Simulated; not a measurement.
# FePd6K2, PBEsol: a self-consistent calculation at fixed positions

Program: an electronic-structure code (development build), plane waves with its own PAW datasets. The cell is a known structure type with other elements put in, at an estimated volume. It was generated, and needn't be a real material.

## Input

Lengths are in Å, energies in eV and positions fractional. Keys for the starting density, mixing and convergence are left out.

```yaml
crystal:
  lattice:
    - [0.0, 4.40841008, 4.40841008]
    - [4.40841008, 0.0, 4.40841008]
    - [4.40841008, 4.40841008, 0.0]
  atoms:
    - { symbol: Fe, position: [0.0, 0.0, 0.0], spin: -4.0 }
    - { symbol: Pd, position: [0.765, 0.235, 0.235], spin: -1.0 }
    - { symbol: Pd, position: [0.235, 0.765, 0.235], spin: 1.0 }
    - { symbol: Pd, position: [0.235, 0.765, 0.765], spin: 1.0 }
    - { symbol: Pd, position: [0.765, 0.235, 0.765], spin: 1.0 }
    - { symbol: Pd, position: [0.235, 0.235, 0.765], spin: 1.0 }
    - { symbol: Pd, position: [0.765, 0.765, 0.235], spin: -1.0 }
    - { symbol: K, position: [0.25, 0.25, 0.25] }
    - { symbol: K, position: [0.75, 0.75, 0.75] }
kpoints:
  mp_grid: { grid: [4, 4, 4], shift: [0.0, 0.0, 0.0] }
magnetization:
  spin_polarized: true
scf:
  occupations: { method: fermi_dirac, width: 0.0406 }
hamiltonian:
  pseudopotentials: { kind: paw }
  xc: pbesol
basis:
  ecutwfc: 420
```

## Result

- Free energy: -48913.1967 eV per cell, -5434.7996 eV per atom (its zero depends on the PAW datasets)
- Energy extrapolated to zero smearing: -48913.1750 eV per cell
- Valence electrons: 142
- k-points at the start of the run: 18
- Spin: collinear
- Total spin moment of the cell: about -3.4 μB

Electrons near each atom are the smooth valence density's integral over a sphere (radii in Å: Fe 1.40, Pd 1.40, K 1.40). The spheres may overlap, only waves up to 11 Å⁻¹ are summed, and the values aren't ionic charges. The spin moments are the program's own, from other spheres that don't overlap.

| Atom | Electrons | Spin moment, μB |
|---|---|---|
| Fe 1 | 18.69 | -2.22 |
| Pd 2 | 17.39 | -0.17 |
| Pd 3 | 17.39 | -0.17 |
| Pd 4 | 17.39 | -0.17 |
| Pd 5 | 17.39 | -0.17 |
| Pd 6 | 17.39 | -0.17 |
| Pd 7 | 17.39 | -0.17 |
| K 8 | 7.98 | 0.01 |
| K 9 | 7.98 | 0.01 |

Long-wave Fourier components of the smooth valence density, as its integral over the cell times exp(-iG·r), in electrons:

| h k l | d, Å | Re | Im |
|---|---|---|---|
| 0 0 1 | 5.090 | 22.7 | 0.00 |
| 0 1 0 | 5.090 | 22.7 | 0.00 |
| 1 0 0 | 5.090 | 22.7 | 0.00 |
| 1 1 1 | 5.090 | 22.7 | 0.00 |
| 0 1 1 | 4.408 | 29.8 | 0.00 |
| 1 0 1 | 4.408 | 29.8 | 0.00 |
| 1 1 0 | 4.408 | 29.8 | 0.00 |
| 0 1 -1 | 3.117 | -1.04 | 0.00 |
| 1 0 -1 | 3.117 | -1.04 | 0.00 |
| 1 1 2 | 3.117 | -1.04 | 0.00 |
| 1 2 1 | 3.117 | -1.04 | 0.00 |
| 1 -1 0 | 3.117 | -1.04 | 0.00 |
| 2 1 1 | 3.117 | -1.04 | 0.00 |
| 0 1 2 | 2.658 | 8.60 | 0.00 |

This state isn't known to be the ground state.
